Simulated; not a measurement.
# As2CaZn2, a composed functional with spin-orbit coupling: a self-consistent calculation at fixed positions

Program: an electronic-structure code (development build), plane waves with its own PAW datasets. The cell matches entry 7221219 of the Crystallography Open Database, at 1.010 times its volume per atom.

## Input

Lengths are in Å, energies in eV and positions fractional. Keys for the starting density, mixing and convergence are left out.

```yaml
crystal:
  lattice:
    - [4.176403, 0.0, 0.0]
    - [-2.088201, 3.616873, 0.0]
    - [0.0, 0.0, 7.034258]
  atoms:
    - { symbol: As, position: [0.3333, 0.6667, 0.2583] }
    - { symbol: As, position: [0.6667, 0.3333, 0.7417] }
    - { symbol: Ca, position: [0.0, 0.0, 0.0] }
    - { symbol: Zn, position: [0.3333, 0.6667, 0.6303] }
    - { symbol: Zn, position: [0.6667, 0.3333, 0.3697] }
kpoints:
  mp_grid: { grid: [3, 3, 2], shift: [0, 0, 0] }
magnetization:
  noncollinear: true
  spin_orbit: true
scf:
  occupations: { method: cold, width: 0.0253 }
hamiltonian:
  pseudopotentials: { kind: paw_fr }
  xc:
    exchange: pbe
    correlation: pbe
    exx: { coeff: 0.358, omega: 0.261 }
basis:
  ecutwfc: 420
```

## Result

The hybrid ran on the mesh above. Its free energy and density were then corrected to a 5×5×3 mesh, by adding the change that a PBE run showed between the two meshes.

- Free energy: -18171.4791 eV per cell, -3634.2958 eV per atom (its zero depends on the PAW datasets)
- Valence electrons: 64
- k-points at the start of the run: 8
- Spin: spinor wavefunctions, with every site's spin moment under 0.01 μB

Electrons near each atom are the smooth valence density's integral over a sphere (radii in Å: As 1.40, Ca 1.40, Zn 1.40). The spheres may overlap, only waves up to 11 Å⁻¹ are summed, and the values aren't ionic charges.

| Atom | Electrons |
|---|---|
| As 1 | 14.32 |
| As 2 | 14.32 |
| Ca 3 | 8.36 |
| Zn 4 | 11.26 |
| Zn 5 | 11.26 |

Long-wave Fourier components of the smooth valence density, as its integral over the cell times exp(-iG·r), in electrons:

| h k l | d, Å | Re | Im |
|---|---|---|---|
| 0 0 1 | 7.034 | -7.91 | 0.00 |
| 0 1 0 | 3.617 | -14.2 | 0.00 |
| 1 0 0 | 3.617 | -14.2 | 0.00 |
| 1 -1 0 | 3.617 | -14.2 | 0.00 |
| 0 0 2 | 3.517 | -17.1 | 0.00 |
| 0 1 1 | 3.217 | 19.6 | 0.00 |
| 0 1 -1 | 3.217 | 5.14 | 0.00 |
| 1 0 1 | 3.217 | 5.14 | 0.00 |
| 1 0 -1 | 3.217 | 19.6 | 0.00 |
| 1 -1 1 | 3.217 | 19.6 | 0.00 |
| 1 -1 -1 | 3.217 | 5.15 | 0.00 |
| 0 1 2 | 2.522 | 25.7 | 0.00 |
| 0 1 -2 | 2.522 | 2.49 | 0.00 |
| 1 0 2 | 2.522 | 2.49 | 0.00 |

This state isn't known to be the ground state.
